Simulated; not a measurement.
# Sr2F2Ga2P2, a composed functional: a self-consistent calculation at fixed positions

Program: an electronic-structure code (development build), plane waves with its own PAW datasets. The cell is a known structure type with other elements put in, then strained and with its atoms displaced. It was generated, and needn't be a real material.

## Input

Lengths are in Å, energies in eV and positions fractional. Keys for the starting density, mixing and convergence are left out.

```yaml
crystal:
  lattice:
    - [4.130063, -0.068284, 0.020222]
    - [-0.068284, 4.127742, -0.019822]
    - [0.045201, -0.044307, 9.230172]
  atoms:
    - { symbol: Sr, position: [0.210583, 0.228736, 0.351126] }
    - { symbol: Sr, position: [0.68803, 0.677172, 0.643388] }
    - { symbol: F, position: [0.308658, 0.778928, 0.504443] }
    - { symbol: F, position: [0.738838, 0.292312, 0.498229] }
    - { symbol: Ga, position: [0.285042, 0.74162, 0.995093] }
    - { symbol: Ga, position: [0.782371, 0.324557, 0.962181] }
    - { symbol: P, position: [0.714926, 0.673259, 0.144483] }
    - { symbol: P, position: [0.227178, 0.258969, 0.84673] }
kpoints:
  mp_grid: { grid: [4, 4, 2], shift: [0.5, 0.5, 0.5] }
magnetization:
  spin_polarized: false
scf:
  occupations: { method: fermi_dirac, width: 0.0723 }
  lower_state_search: "off"
hamiltonian:
  pseudopotentials: { kind: paw }
  xc: { exchange: r2scan, correlation: pbe }
basis:
  ecutwfc: 500
```

## Result

- Free energy: -17833.7403 eV per cell, -2229.2175 eV per atom (its zero depends on the PAW datasets)
- Energy extrapolated to zero smearing: -17833.7142 eV per cell
- Valence electrons: 70
- k-points at the start of the run: 16
- Spin: not polarised

Electrons near each atom are the smooth valence density's integral over a sphere (radii in Å: Sr 1.40, F 0.96, Ga 1.40, P 1.39). The spheres may overlap, only waves up to 11 Å⁻¹ are summed, and the values aren't ionic charges.

| Atom | Electrons |
|---|---|
| Sr 1 | 7.99 |
| Sr 2 | 8.27 |
| F 3 | 6.81 |
| F 4 | 6.82 |
| Ga 5 | 12.24 |
| Ga 6 | 12.52 |
| P 7 | 4.67 |
| P 8 | 4.82 |

Long-wave Fourier components of the smooth valence density, as its integral over the cell times exp(-iG·r), in electrons:

| h k l | d, Å | Re | Im |
|---|---|---|---|
| 0 0 1 | 9.229 | 5.33 | 3.40 |
| 0 0 2 | 4.615 | 27.7 | 5.20 |
| 1 0 0 | 4.128 | -3.98 | 0.27 |
| 0 1 0 | 4.126 | -9.41 | 0.36 |
| 1 0 1 | 3.782 | -3.41 | -2.23 |
| 0 1 -1 | 3.780 | -1.16 | 4.13 |
| 1 0 -1 | 3.755 | 9.04 | 1.19 |
| 0 1 1 | 3.754 | -7.20 | -1.49 |
| 1 0 2 | 3.091 | 5.66 | 4.33 |
| 0 1 -2 | 3.090 | -19.9 | 1.26 |
| 0 0 3 | 3.076 | 10.0 | 7.37 |
| 1 0 -2 | 3.062 | -10.9 | -4.43 |
| 0 1 2 | 3.062 | 11.7 | 3.99 |
| 1 -1 0 | 2.968 | -15.4 | -0.64 |

This state isn't known to be the ground state.
